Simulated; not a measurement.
# PbBi7Te8Se4, a composed functional: a self-consistent calculation at fixed positions

Program: an electronic-structure code (development build), plane waves with its own PAW datasets. The cell is a crystal's, with a point defect. It was generated, and needn't be a real material.

## Input

Lengths are in Å, energies in eV and positions fractional. Keys for the starting density, mixing and convergence are left out.

```yaml
crystal:
  lattice:
    - [6.529755, 3.691414, 0.054727]
    - [-4.397491, 7.459595, 0.006504]
    - [2.23669, 1.273942, 10.118371]
  atoms:
    - { symbol: Pb, position: [0.382299, 0.27049, 0.317503] }
    - { symbol: Bi, position: [0.386067, 0.762318, 0.329535] }
    - { symbol: Bi, position: [0.911975, 0.008779, 0.329296] }
    - { symbol: Bi, position: [0.891606, 0.49116, 0.335814] }
    - { symbol: Bi, position: [0.077565, 0.991135, 0.652301] }
    - { symbol: Bi, position: [0.117543, 0.505566, 0.664563] }
    - { symbol: Bi, position: [0.609532, 0.268422, 0.684369] }
    - { symbol: Bi, position: [0.565082, 0.76368, 0.697807] }
    - { symbol: Te, position: [0.270544, 0.002976, 0.165398] }
    - { symbol: Te, position: [0.240337, 0.508533, 0.187161] }
    - { symbol: Te, position: [0.779793, 0.271568, 0.1631] }
    - { symbol: Te, position: [0.774801, 0.738164, 0.158387] }
    - { symbol: Te, position: [0.207012, 0.289742, 0.832241] }
    - { symbol: Te, position: [0.212823, 0.74491, 0.839298] }
    - { symbol: Te, position: [0.707918, 0.997513, 0.852446] }
    - { symbol: Te, position: [0.711904, 0.522409, 0.853413] }
    - { symbol: Se, position: [0.935899, 0.255169, 0.507944] }
    - { symbol: Se, position: [0.022852, 0.726794, 0.513336] }
    - { symbol: Se, position: [0.537176, 0.990079, 0.506362] }
    - { symbol: Se, position: [0.534444, 0.474023, 0.495357] }
kpoints:
  mp_grid: { grid: [3, 2, 2], shift: [0.5, 0.5, 0.5] }
magnetization:
  spin_polarized: false
scf:
  occupations: { method: fermi_dirac, width: 0.0396 }
  lower_state_search: "off"
hamiltonian:
  pseudopotentials: { kind: paw }
  xc: { exchange: rpbe, correlation: pbe }
basis:
  ecutwfc: 420
```

## Result

- Free energy: -176619.0104 eV per cell, -8830.9505 eV per atom (its zero depends on the PAW datasets)
- Energy extrapolated to zero smearing: -176618.9830 eV per cell
- Valence electrons: 311
- k-points at the start of the run: 6
- Spin: not polarised

Electrons near each atom are the smooth valence density's integral over a sphere (radii in Å: Pb 1.40, Bi 1.40, Te 1.40, Se 1.40). The spheres may overlap, only waves up to 11 Å⁻¹ are summed, and the values aren't ionic charges.

| Atom | Electrons |
|---|---|
| Pb 1 | 11.98 |
| Bi 2 | 12.70 |
| Bi 3 | 12.71 |
| Bi 4 | 12.86 |
| Bi 5 | 12.64 |
| Bi 6 | 12.79 |
| Bi 7 | 12.75 |
| Bi 8 | 12.80 |
| Te 9 | 14.14 |
| Te 10 | 14.22 |
| Te 11 | 14.07 |
| Te 12 | 14.04 |
| Te 13 | 14.11 |
| Te 14 | 14.14 |
| Te 15 | 14.06 |
| Te 16 | 14.05 |
| Se 17 | 15.11 |
| Se 18 | 15.08 |
| Se 19 | 14.97 |
| Se 20 | 15.03 |

Long-wave Fourier components of the smooth valence density, as its integral over the cell times exp(-iG·r), in electrons:

| h k l | d, Å | Re | Im |
|---|---|---|---|
| 0 0 1 | 10.099 | -49.2 | 0.75 |
| 0 1 0 | 8.658 | -10.6 | 2.39 |
| 1 0 0 | 7.255 | 4.76 | 6.93 |
| 1 0 1 | 6.760 | -5.44 | -8.04 |
| 0 1 1 | 6.579 | -3.60 | 4.36 |
| 0 1 -1 | 6.568 | 4.89 | 3.77 |
| 1 -1 0 | 5.611 | -14.9 | 4.12 |
| 1 1 0 | 5.512 | 7.12 | 0.81 |
| 1 -1 1 | 5.369 | 2.61 | -0.14 |
| 1 0 -1 | 5.291 | -1.44 | 2.43 |
| 1 1 1 | 5.288 | -19.9 | -2.70 |
| 0 0 2 | 5.050 | -42.5 | 1.11 |
| 1 0 2 | 4.747 | 1.00 | 9.59 |
| 1 -1 -1 | 4.543 | 16.2 | 0.79 |

This state isn't known to be the ground state.
